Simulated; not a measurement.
# As4Nb5Pd4, PBE: a self-consistent calculation at fixed positions

Program: an electronic-structure code (development build), plane waves with its own PAW datasets. The cell is strained, with displaced atoms. It was generated, and needn't be a real material.

## Input

Lengths are in Å, energies in eV and positions fractional. Keys for the starting density, mixing and convergence are left out.

```yaml
crystal:
  lattice:
    - [0.000422, -0.001146, 3.754414]
    - [5.176546, -5.177913, 1.87937]
    - [5.168699, 5.170488, -1.878206]
  atoms:
    - { symbol: As, position: [0.258953, 0.815764, 0.308445] }
    - { symbol: As, position: [0.048846, 0.682982, 0.817503] }
    - { symbol: As, position: [0.756271, 0.172518, 0.689565] }
    - { symbol: As, position: [0.946876, 0.314306, 0.187859] }
    - { symbol: Nb, position: [0.375411, 0.939314, 0.687559] }
    - { symbol: Nb, position: [0.324205, 0.300894, 0.941362] }
    - { symbol: Nb, position: [0.629829, 0.074534, 0.306046] }
    - { symbol: Nb, position: [0.706296, 0.684717, 0.070418] }
    - { symbol: Pd, position: [0.102572, 0.29465, 0.515364] }
    - { symbol: Pd, position: [0.399304, 0.475716, 0.287824] }
    - { symbol: Pd, position: [0.876417, 0.703726, 0.484955] }
    - { symbol: Pd, position: [0.577158, 0.517442, 0.703092] }
    - { symbol: Nb, position: [0.006434, 0.996229, 0.004822] }
kpoints:
  mp_grid: { grid: [5, 3, 3], shift: [0.0, 0.0, 0.5] }
magnetization:
  spin_polarized: false
scf:
  occupations: { method: fermi_dirac }
  lower_state_search: "off"
hamiltonian:
  pseudopotentials: { kind: paw }
  xc: pbe
basis:
  ecutwfc: 420
```

## Result

- Free energy: -70083.2471 eV per cell, -5391.0190 eV per atom (its zero depends on the PAW datasets)
- Energy extrapolated to zero smearing: -70083.1516 eV per cell
- Valence electrons: 197
- k-points at the start of the run: 23
- Spin: not polarised

Electrons near each atom are the smooth valence density's integral over a sphere (radii in Å: As 1.40, Nb 1.40, Pd 1.40). The spheres may overlap, only waves up to 11 Å⁻¹ are summed, and the values aren't ionic charges.

| Atom | Electrons |
|---|---|
| As 1 | 14.74 |
| As 2 | 14.76 |
| As 3 | 14.75 |
| As 4 | 14.94 |
| Nb 5 | 11.42 |
| Nb 6 | 11.41 |
| Nb 7 | 11.41 |
| Nb 8 | 11.40 |
| Pd 9 | 17.69 |
| Pd 10 | 17.78 |
| Pd 11 | 17.66 |
| Pd 12 | 17.65 |
| Nb 13 | 11.59 |

Long-wave Fourier components of the smooth valence density, as its integral over the cell times exp(-iG·r), in electrons:

| h k l | d, Å | Re | Im |
|---|---|---|---|
| 0 1 0 | 7.321 | -17.1 | -1.42 |
| 0 0 1 | 7.311 | -16.7 | -1.75 |
| 0 1 -1 | 5.174 | 6.85 | -1.07 |
| 0 1 1 | 5.173 | 3.88 | 1.49 |
| 0 2 0 | 3.661 | -19.0 | -2.11 |
| 0 0 2 | 3.655 | -21.1 | -2.90 |
| 1 1 -1 | 3.530 | 9.73 | 1.95 |
| 1 1 0 | 3.529 | 6.70 | 0.90 |
| 1 0 -1 | 3.529 | 10.7 | -0.78 |
| 1 0 0 | 3.529 | 9.57 | 0.39 |
| 0 2 -1 | 3.273 | -13.1 | -2.33 |
| 0 2 1 | 3.273 | 27.8 | 2.14 |
| 0 1 -2 | 3.271 | 23.2 | 0.48 |
| 0 1 2 | 3.270 | -8.60 | 0.55 |

This state isn't known to be the ground state.
